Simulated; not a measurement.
# Cs2Ag4I6, BLYP: a self-consistent calculation at fixed positions

Program: an electronic-structure code (development build), plane waves with its own PAW datasets. The cell is a known structure type with other elements put in, then strained and with its atoms displaced. It was generated, and needn't be a real material.

## Input

Lengths are in Å, energies in eV and positions fractional. Keys for the starting density, mixing and convergence are left out.

```yaml
crystal:
  lattice:
    - [5.27284, 6.567694, -0.002958]
    - [5.25741, -6.555339, 0.046785]
    - [-0.025334, 0.023025, -6.065284]
  atoms:
    - { symbol: Cs, position: [0.676863, 0.316826, 0.769996] }
    - { symbol: Cs, position: [0.324871, 0.661272, 0.236075] }
    - { symbol: Ag, position: [0.816051, 0.85202, 0.010639] }
    - { symbol: Ag, position: [0.125421, 0.113555, 0.457168] }
    - { symbol: Ag, position: [0.145126, 0.130284, 0.022661] }
    - { symbol: Ag, position: [0.802174, 0.870803, 0.458083] }
    - { symbol: I, position: [0.130581, 0.851219, 0.73374] }
    - { symbol: I, position: [0.863737, 0.120257, 0.269179] }
    - { symbol: I, position: [0.544845, 0.835786, 0.754412] }
    - { symbol: I, position: [0.399575, 0.139458, 0.191829] }
    - { symbol: I, position: [0.821706, 0.611741, 0.276353] }
    - { symbol: I, position: [0.157441, 0.394524, 0.741634] }
kpoints:
  mp_grid: { grid: [3, 3, 3], shift: [0.5, 0.0, 0.0] }
magnetization:
  spin_polarized: false
scf:
  occupations: { method: fermi_dirac }
  lower_state_search: "off"
hamiltonian:
  pseudopotentials: { kind: paw }
  xc: blyp
basis:
  ecutwfc: 420
```

## Result

- Free energy: -86990.1439 eV per cell, -7249.1787 eV per atom (its zero depends on the PAW datasets)
- Energy extrapolated to zero smearing: -86990.1439 eV per cell
- Valence electrons: 196
- k-points at the start of the run: 14
- Spin: not polarised

Electrons near each atom are the smooth valence density's integral over a sphere (radii in Å: Cs 1.40, Ag 1.40, I 1.40). The spheres may overlap, only waves up to 11 Å⁻¹ are summed, and the values aren't ionic charges.

| Atom | Electrons |
|---|---|
| Cs 1 | 6.68 |
| Cs 2 | 6.69 |
| Ag 3 | 18.17 |
| Ag 4 | 18.25 |
| Ag 5 | 18.34 |
| Ag 6 | 18.45 |
| I 7 | 15.16 |
| I 8 | 15.43 |
| I 9 | 15.18 |
| I 10 | 15.32 |
| I 11 | 15.28 |
| I 12 | 15.16 |

Long-wave Fourier components of the smooth valence density, as the integral over the cell of the density times exp(-iG·r), in electrons:

| h k l | d, Å | Re | Im |
|---|---|---|---|
| 1 0 0 | 8.222 | 38.4 | 2.89 |
| 0 1 0 | 8.203 | 56.0 | 5.85 |
| 1 -1 0 | 6.561 | 55.7 | 8.91 |
| 0 0 1 | 6.065 | 1.59 | -11.2 |
| 1 1 0 | 5.265 | -27.7 | -7.37 |
| 0 1 -1 | 4.903 | 16.6 | 6.49 |
| 1 0 -1 | 4.885 | -30.6 | 1.01 |
| 1 0 1 | 4.877 | 14.6 | -12.7 |
| 0 1 1 | 4.851 | -14.3 | -15.6 |
| 1 -1 1 | 4.471 | -14.5 | -24.7 |
| 1 -1 -1 | 4.437 | 15.6 | 11.8 |
| 2 0 0 | 4.111 | -32.6 | -5.84 |
| 0 2 0 | 4.102 | -15.2 | -3.16 |
| 2 -1 0 | 4.043 | 24.2 | 7.46 |

This state isn't known to be the ground state.
